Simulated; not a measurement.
# Th2Ag4, PBE: a self-consistent calculation at fixed positions

Program: an electronic-structure code (development build), plane waves with its own PAW datasets. The cell is strained, with displaced atoms. It was generated, and needn't be a real material.

## Input

Lengths are in Å, energies in eV and positions fractional. Keys for the starting density, mixing and convergence are left out.

```yaml
crystal:
  lattice:
    - [2.439946, 4.230317, 0.003419]
    - [-2.4244, 4.221341, 0.015899]
    - [-0.017307, 0.015468, 6.789229]
  atoms:
    - { symbol: Th, position: [0.018847, 0.997842, 0.007121] }
    - { symbol: Th, position: [0.993198, 0.99335, 0.493752] }
    - { symbol: Ag, position: [0.349377, 0.337011, 0.243162] }
    - { symbol: Ag, position: [0.360323, 0.313628, 0.761987] }
    - { symbol: Ag, position: [0.656849, 0.64692, 0.242733] }
    - { symbol: Ag, position: [0.685812, 0.610786, 0.805022] }
kpoints:
  mp_grid: { grid: [4, 4, 3], shift: [0.5, 0.5, 0.0] }
magnetization:
  spin_polarized: false
scf:
  occupations: { method: fermi_dirac }
  lower_state_search: "off"
hamiltonian:
  pseudopotentials: { kind: paw }
  xc: pbe
basis:
  ecutwfc: 420
```

## Result

- Free energy: -56830.1935 eV per cell, -9471.6989 eV per atom (its zero depends on the PAW datasets)
- Energy extrapolated to zero smearing: -56830.1241 eV per cell
- Valence electrons: 100
- k-points at the start of the run: 24
- Spin: not polarised

Electrons near each atom are the smooth valence density's integral over a sphere (radii in Å: Th 1.40, Ag 1.40). The spheres may overlap, only waves up to 11 Å⁻¹ are summed, and the values aren't ionic charges.

| Atom | Electrons |
|---|---|
| Th 1 | 8.57 |
| Th 2 | 8.48 |
| Ag 3 | 18.18 |
| Ag 4 | 18.14 |
| Ag 5 | 18.20 |
| Ag 6 | 18.18 |

Long-wave Fourier components of the smooth valence density, as the integral over the cell of the density times exp(-iG·r), in electrons:

| h k l | d, Å | Re | Im |
|---|---|---|---|
| 0 0 1 | 6.789 | 8.78 | -1.84 |
| 1 1 0 | 4.226 | -9.55 | -1.55 |
| 1 0 0 | 4.223 | -20.3 | 2.15 |
| 0 1 0 | 4.209 | -21.9 | -4.81 |
| 1 1 1 | 3.595 | -2.40 | -5.28 |
| 1 0 -1 | 3.589 | -2.16 | 1.43 |
| 0 1 1 | 3.588 | -1.07 | 1.65 |
| 1 0 1 | 3.582 | -4.36 | 4.18 |
| 1 1 -1 | 3.580 | -2.19 | -4.07 |
| 0 1 -1 | 3.567 | -8.41 | 2.23 |
| 0 0 2 | 3.395 | -42.2 | 8.35 |
| 1 1 2 | 2.652 | 26.7 | -3.60 |
| 0 1 2 | 2.651 | 26.3 | 0.43 |
| 1 0 -2 | 2.648 | 34.3 | 2.97 |

This state isn't known to be the ground state.
